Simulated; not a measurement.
# YbGe2Al2, r2SCAN: a self-consistent calculation at fixed positions

Program: an electronic-structure code (development build), plane waves with its own PAW datasets. The cell is a known structure type with other elements put in, at an estimated volume. It was generated, and needn't be a real material.

## Input

Lengths are in Å, energies in eV and positions fractional. Keys for the starting density, mixing and convergence are left out.

```yaml
crystal:
  lattice:
    - [2.03579853, 3.52610556, 0.0]
    - [-2.03579853, 3.52610556, 0.0]
    - [0.0, 0.0, 7.07263678]
  atoms:
    - { symbol: Yb, position: [0.0, 0.0, 0.0] }
    - { symbol: Ge, position: [0.33333, 0.33334, 0.2684] }
    - { symbol: Ge, position: [0.66667, 0.66666, 0.7316] }
    - { symbol: Al, position: [0.33333, 0.33334, 0.6383] }
    - { symbol: Al, position: [0.66667, 0.66666, 0.3617] }
kpoints:
  mp_grid: { grid: [5, 5, 3], shift: [0.0, 0.0, 0.0] }
magnetization:
  spin_polarized: false
scf:
  occupations: { method: fermi_dirac }
  lower_state_search: standard
hamiltonian:
  pseudopotentials: { kind: paw }
  xc: r2scan
basis:
  ecutwfc: 500
```

## Result

- Free energy: -23494.8126 eV per cell, -4698.9625 eV per atom (its zero depends on the PAW datasets)
- Energy extrapolated to zero smearing: -23494.7551 eV per cell
- Valence electrons: 58
- k-points at the start of the run: 12
- Spin: not polarised

Electrons near each atom are the smooth valence density's integral over a sphere (radii in Å: Yb 1.40, Ge 1.40, Al 1.40). The spheres may overlap, only waves up to 11 Å⁻¹ are summed, and the values aren't ionic charges.

| Atom | Electrons |
|---|---|
| Yb 1 | 22.02 |
| Ge 2 | 13.37 |
| Ge 3 | 13.37 |
| Al 4 | 2.24 |
| Al 5 | 2.24 |

Long-wave Fourier components of the smooth valence density, as its integral over the cell times exp(-iG·r), in electrons:

| h k l | d, Å | Re | Im |
|---|---|---|---|
| 0 0 1 | 7.073 | 16.2 | 0.00 |
| 0 0 2 | 3.536 | -3.17 | 0.00 |
| 1 1 0 | 3.526 | 6.39 | 0.00 |
| 0 1 0 | 3.526 | 6.39 | 0.00 |
| 1 0 0 | 3.526 | 6.39 | 0.00 |
| 0 1 1 | 3.156 | 1.95 | 0.00 |
| 0 1 -1 | 3.156 | 35.0 | 0.00 |
| 1 0 1 | 3.156 | 1.95 | 0.00 |
| 1 0 -1 | 3.156 | 35.0 | 0.00 |
| 1 1 1 | 3.156 | 35.0 | 0.00 |
| 1 1 -1 | 3.156 | 1.95 | 0.00 |
| 0 1 2 | 2.497 | 26.3 | 0.00 |
| 0 1 -2 | 2.497 | 19.8 | 0.00 |
| 1 0 2 | 2.497 | 26.3 | 0.00 |

This state isn't known to be the ground state.
